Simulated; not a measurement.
# Bi2V2O8, a composed functional: a self-consistent calculation at fixed positions

Program: an electronic-structure code (development build), plane waves with its own PAW datasets. The cell is disordered. It was generated, and needn't be a real material.

## Input

Lengths are in Å, energies in eV and positions fractional. Keys for the starting density, mixing and convergence are left out.

```yaml
crystal:
  lattice:
    - [4.971244, 0.501698, 0.349294]
    - [0.462254, 5.738749, -0.501162]
    - [-1.020625, -0.080765, 5.85653]
  atoms:
    - { symbol: Bi, position: [0.34164, 0.019221, 0.788874] }
    - { symbol: Bi, position: [0.139264, 0.55081, 0.751279] }
    - { symbol: V, position: [0.415991, 0.211094, 0.343192] }
    - { symbol: V, position: [0.639393, 0.683343, 0.410995] }
    - { symbol: O, position: [0.788783, 0.115106, 0.943006] }
    - { symbol: O, position: [0.789269, 0.04338, 0.624396] }
    - { symbol: O, position: [0.087132, 0.919354, 0.091538] }
    - { symbol: O, position: [0.730368, 0.832319, 0.05003] }
    - { symbol: O, position: [0.057923, 0.618323, 0.181125] }
    - { symbol: O, position: [0.704554, 0.449474, 0.916653] }
    - { symbol: O, position: [0.051418, 0.30655, 0.03968] }
    - { symbol: O, position: [0.903443, 0.280928, 0.478279] }
kpoints:
  mp_grid: { grid: [4, 3, 3], shift: [0.0, 0.0, 0.5] }
magnetization:
  spin_polarized: false
scf:
  occupations: { method: fermi_dirac, width: 0.0113 }
  lower_state_search: "off"
hamiltonian:
  pseudopotentials: { kind: paw }
  xc: { exchange: r2scan, correlation: pbe }
basis:
  ecutwfc: 500
```

## Result

- Free energy: -35166.2270 eV per cell, -2930.5189 eV per atom (its zero depends on the PAW datasets)
- Energy extrapolated to zero smearing: -35166.2241 eV per cell
- Valence electrons: 104
- k-points at the start of the run: 19
- Spin: not polarised

Electrons near each atom are the smooth valence density's integral over a sphere (radii in Å: Bi 1.40, V 1.40, O 0.95). The spheres may overlap, only waves up to 11 Å⁻¹ are summed, and the values aren't ionic charges.

| Atom | Electrons |
|---|---|
| Bi 1 | 12.66 |
| Bi 2 | 12.57 |
| V 3 | 11.42 |
| V 4 | 11.43 |
| O 5 | 5.35 |
| O 6 | 5.41 |
| O 7 | 5.38 |
| O 8 | 5.38 |
| O 9 | 5.35 |
| O 10 | 5.35 |
| O 11 | 5.44 |
| O 12 | 5.43 |

Long-wave Fourier components of the smooth valence density, as its integral over the cell times exp(-iG·r), in electrons:

| h k l | d, Å | Re | Im |
|---|---|---|---|
| 0 0 1 | 5.886 | 5.44 | 5.57 |
| 0 1 0 | 5.665 | 3.34 | -4.52 |
| 1 0 0 | 4.915 | 4.62 | 2.12 |
| 0 1 -1 | 4.295 | 2.47 | -1.37 |
| 1 1 0 | 4.054 | -14.8 | 0.49 |
| 1 0 -1 | 3.942 | 6.47 | -6.63 |
| 0 1 1 | 3.898 | 5.64 | 5.25 |
| 1 0 1 | 3.624 | 18.3 | 0.52 |
| 1 1 -1 | 3.581 | 3.62 | -1.97 |
| 1 -1 0 | 3.445 | -4.55 | -0.39 |
| 1 1 1 | 3.140 | 3.97 | 5.79 |
| 1 -1 -1 | 2.974 | 1.69 | 12.1 |
| 1 -1 1 | 2.972 | -10.2 | -17.6 |
| 0 0 2 | 2.943 | 1.77 | 10.0 |

This state isn't known to be the ground state.
